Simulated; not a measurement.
# Th2Se6Mn2, PBE: a self-consistent calculation at fixed positions

Program: an electronic-structure code (development build), plane waves with its own PAW datasets. The cell matches entry 1532577 of the Crystallography Open Database, at 1.043 times its volume per atom.

## Input

Lengths are in Å, energies in eV and positions fractional. Keys for the starting density, mixing and convergence are left out.

```yaml
crystal:
  lattice:
    - [4.087324, 0.0, 0.0]
    - [2.043662, -6.487856, 0.0]
    - [0.0, 0.0, -9.419485]
  atoms:
    - { symbol: Th, position: [0.74907, 0.50186, 0.75] }
    - { symbol: Th, position: [0.25093, 0.49814, 0.25] }
    - { symbol: Se, position: [0.08274, 0.83452, 0.75] }
    - { symbol: Se, position: [0.91726, 0.16548, 0.25] }
    - { symbol: Mn, position: [0.0, 0.0, 0.0] }
    - { symbol: Mn, position: [0.0, 0.0, 0.5] }
    - { symbol: Se, position: [0.35502, 0.28996, 0.94136] }
    - { symbol: Se, position: [0.64498, 0.71004, 0.44136] }
    - { symbol: Se, position: [0.64498, 0.71004, 0.05864] }
    - { symbol: Se, position: [0.35502, 0.28996, 0.55864] }
kpoints:
  mp_grid: { grid: [5, 3, 2], shift: [0.5, 0.0, 0.0] }
magnetization:
  spin_polarized: false
scf:
  occupations: { method: fermi_dirac }
  lower_state_search: "off"
hamiltonian:
  pseudopotentials: { kind: paw }
  xc: pbe
basis:
  ecutwfc: 420
```

## Result

- Free energy: -67087.1677 eV per cell, -6708.7168 eV per atom (its zero depends on the PAW datasets)
- Energy extrapolated to zero smearing: -67086.9165 eV per cell
- Valence electrons: 150
- k-points at the start of the run: 16
- Spin: not polarised

Electrons near each atom are the smooth valence density's integral over a sphere (radii in Å: Th 1.40, Se 1.40, Mn 1.40). The spheres may overlap, only waves up to 11 Å⁻¹ are summed, and the values aren't ionic charges.

| Atom | Electrons |
|---|---|
| Th 1 | 8.46 |
| Th 2 | 8.46 |
| Se 3 | 15.07 |
| Se 4 | 15.07 |
| Mn 5 | 14.01 |
| Mn 6 | 14.01 |
| Se 7 | 15.01 |
| Se 8 | 15.01 |
| Se 9 | 15.01 |
| Se 10 | 15.01 |

Long-wave Fourier components of the smooth valence density, as its integral over the cell times exp(-iG·r), in electrons:

| h k l | d, Å | Re | Im |
|---|---|---|---|
| 0 1 0 | 6.488 | 9.59 | 0.00 |
| 0 1 1 | 5.343 | -4.85 | 0.00 |
| 0 1 -1 | 5.343 | 4.85 | 0.00 |
| 0 0 2 | 4.710 | 23.9 | 0.00 |
| 1 0 0 | 3.898 | 14.5 | 0.00 |
| 1 1 0 | 3.898 | 14.5 | 0.00 |
| 0 1 2 | 3.811 | 12.9 | 0.00 |
| 0 1 -2 | 3.811 | 12.9 | 0.00 |
| 1 0 1 | 3.602 | 15.5 | 0.00 |
| 1 0 -1 | 3.602 | -15.5 | 0.00 |
| 1 1 1 | 3.602 | -15.5 | 0.00 |
| 1 1 -1 | 3.602 | 15.5 | 0.00 |
| 0 2 0 | 3.244 | -20.7 | 0.00 |
| 0 2 1 | 3.067 | -26.8 | 0.00 |

This state isn't known to be the ground state.
